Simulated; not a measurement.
# Cs2KF6V, PBEsol: a self-consistent calculation at fixed positions

Program: an electronic-structure code (development build), plane waves with its own PAW datasets. The cell is a known structure type with other elements put in, at an estimated volume. It was generated, and needn't be a real material.

## Input

Lengths are in Å, energies in eV and positions fractional. Keys for the starting density, mixing and convergence are left out.

```yaml
crystal:
  lattice:
    - [0.0, 4.484975, 4.484975]
    - [4.484975, 0.0, 4.484975]
    - [4.484975, 4.484975, 0.0]
  atoms:
    - { symbol: Cs, position: [0.25, 0.25, 0.25] }
    - { symbol: Cs, position: [0.75, 0.75, 0.75] }
    - { symbol: K, position: [0.5, 0.5, 0.5] }
    - { symbol: F, position: [0.78, 0.22, 0.22] }
    - { symbol: F, position: [0.22, 0.78, 0.22] }
    - { symbol: F, position: [0.22, 0.78, 0.78] }
    - { symbol: F, position: [0.78, 0.22, 0.78] }
    - { symbol: F, position: [0.22, 0.22, 0.78] }
    - { symbol: F, position: [0.78, 0.78, 0.22] }
    - { symbol: V, position: [0.0, 0.0, 0.0] }
kpoints:
  mp_grid: { grid: [4, 4, 4], shift: [0.0, 0.0, 0.0] }
magnetization:
  spin_polarized: false
scf:
  occupations: { method: gaussian, width: 0.0127 }
  lower_state_search: "off"
hamiltonian:
  pseudopotentials: { kind: paw }
  xc: pbesol
basis:
  ecutwfc: 420
```

## Result

- Free energy: -20386.7257 eV per cell, -2038.6726 eV per atom (its zero depends on the PAW datasets)
- Energy extrapolated to zero smearing: -20386.7232 eV per cell
- Valence electrons: 82
- k-points at the start of the run: 8
- Spin: not polarised

Electrons near each atom are the smooth valence density's integral over a sphere (radii in Å: Cs 1.40, K 1.40, F 0.96, V 1.40). The spheres may overlap, only waves up to 11 Å⁻¹ are summed, and the values aren't ionic charges.

| Atom | Electrons |
|---|---|
| Cs 1 | 6.69 |
| Cs 2 | 6.69 |
| K 3 | 7.93 |
| F 4 | 6.69 |
| F 5 | 6.69 |
| F 6 | 6.69 |
| F 7 | 6.69 |
| F 8 | 6.69 |
| F 9 | 6.69 |
| V 10 | 12.76 |

Long-wave Fourier components of the smooth valence density, as its integral over the cell times exp(-iG·r), in electrons:

| h k l | d, Å | Re | Im |
|---|---|---|---|
| 0 0 1 | 5.179 | 11.0 | 0.00 |
| 0 1 0 | 5.179 | 11.0 | 0.00 |
| 1 0 0 | 5.179 | 11.0 | 0.00 |
| 1 1 1 | 5.179 | 11.0 | 0.00 |
| 0 1 1 | 4.485 | 19.9 | 0.00 |
| 1 0 1 | 4.485 | 19.9 | 0.00 |
| 1 1 0 | 4.485 | 19.9 | 0.00 |
| 0 1 -1 | 3.171 | 10.7 | 0.00 |
| 1 0 -1 | 3.171 | 10.7 | 0.00 |
| 1 1 2 | 3.171 | 10.7 | 0.00 |
| 1 -1 0 | 3.171 | 10.7 | 0.00 |
| 1 2 1 | 3.171 | 10.7 | 0.00 |
| 2 1 1 | 3.171 | 10.7 | 0.00 |
| 0 1 2 | 2.704 | 1.36 | 0.00 |

This state isn't known to be the ground state.
